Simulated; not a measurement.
# Co2As4, a composed functional: a self-consistent calculation at fixed positions

Program: an electronic-structure code (development build), plane waves with its own PAW datasets. The cell is a known structure type with other elements put in, then strained and with its atoms displaced. It was generated, and needn't be a real material.

## Input

Lengths are in Å, energies in eV and positions fractional. Keys for the starting density, mixing and convergence are left out.

```yaml
crystal:
  lattice:
    - [5.362518, -0.122255, 0.097672]
    - [-0.140762, 5.926958, -0.033672]
    - [0.0548, -0.016408, 2.993741]
  atoms:
    - { symbol: Co, position: [0.993952, 0.010922, 0.004207] }
    - { symbol: Co, position: [0.509184, 0.486347, 0.49864] }
    - { symbol: As, position: [0.151648, 0.380389, 0.000408] }
    - { symbol: As, position: [0.840907, 0.603944, 0.97832] }
    - { symbol: As, position: [0.67846, 0.127962, 0.525558] }
    - { symbol: As, position: [0.321067, 0.902929, 0.481568] }
kpoints:
  mp_grid: { grid: [3, 2, 4], shift: [0, 0, 0] }
magnetization:
  spin_polarized: false
scf:
  occupations: { method: fermi_dirac, width: 0.0177 }
hamiltonian:
  pseudopotentials: { kind: paw }
  xc:
    exchange: pbe
    correlation: pbe
    exx: { coeff: 0.173, omega: 0.29 }
basis:
  ecutwfc: 420
```

## Result

The hybrid ran on the mesh above. Its free energy and density were then corrected to a 4×3×6 mesh, by adding the change that a PBE run showed between the two meshes.

- Free energy: -29677.0317 eV per cell, -4946.1719 eV per atom (its zero depends on the PAW datasets)
- Valence electrons: 94
- k-points at the start of the run: 14
- Spin: not polarised

Electrons near each atom are the smooth valence density's integral over a sphere (radii in Å: Co 1.39, As 1.40). The spheres may overlap, only waves up to 11 Å⁻¹ are summed, and the values aren't ionic charges.

| Atom | Electrons |
|---|---|
| Co 1 | 17.10 |
| Co 2 | 16.89 |
| As 3 | 14.40 |
| As 4 | 14.36 |
| As 5 | 14.32 |
| As 6 | 14.17 |

Long-wave Fourier components of the smooth valence density, as its integral over the cell times exp(-iG·r), in electrons:

| h k l | d, Å | Re | Im |
|---|---|---|---|
| 0 1 0 | 5.922 | -0.13 | -5.35 |
| 1 0 0 | 5.356 | 3.29 | 1.80 |
| 1 -1 0 | 4.067 | 9.54 | -2.71 |
| 1 1 0 | 3.884 | 11.9 | -2.23 |
| 0 0 1 | 2.992 | 0.12 | 1.34 |
| 0 2 0 | 2.961 | 31.0 | 0.15 |
| 0 1 -1 | 2.681 | -5.17 | 1.82 |
| 2 0 0 | 2.678 | 5.15 | -0.87 |
| 0 1 1 | 2.660 | -3.38 | -0.28 |
| 1 0 1 | 2.653 | 38.4 | 0.25 |
| 1 -2 0 | 2.644 | -30.2 | 2.40 |
| 1 0 -1 | 2.573 | 44.1 | -0.28 |
| 1 2 0 | 2.542 | 30.4 | -3.30 |
| 2 -1 0 | 2.483 | 16.2 | 3.97 |

This state isn't known to be the ground state.
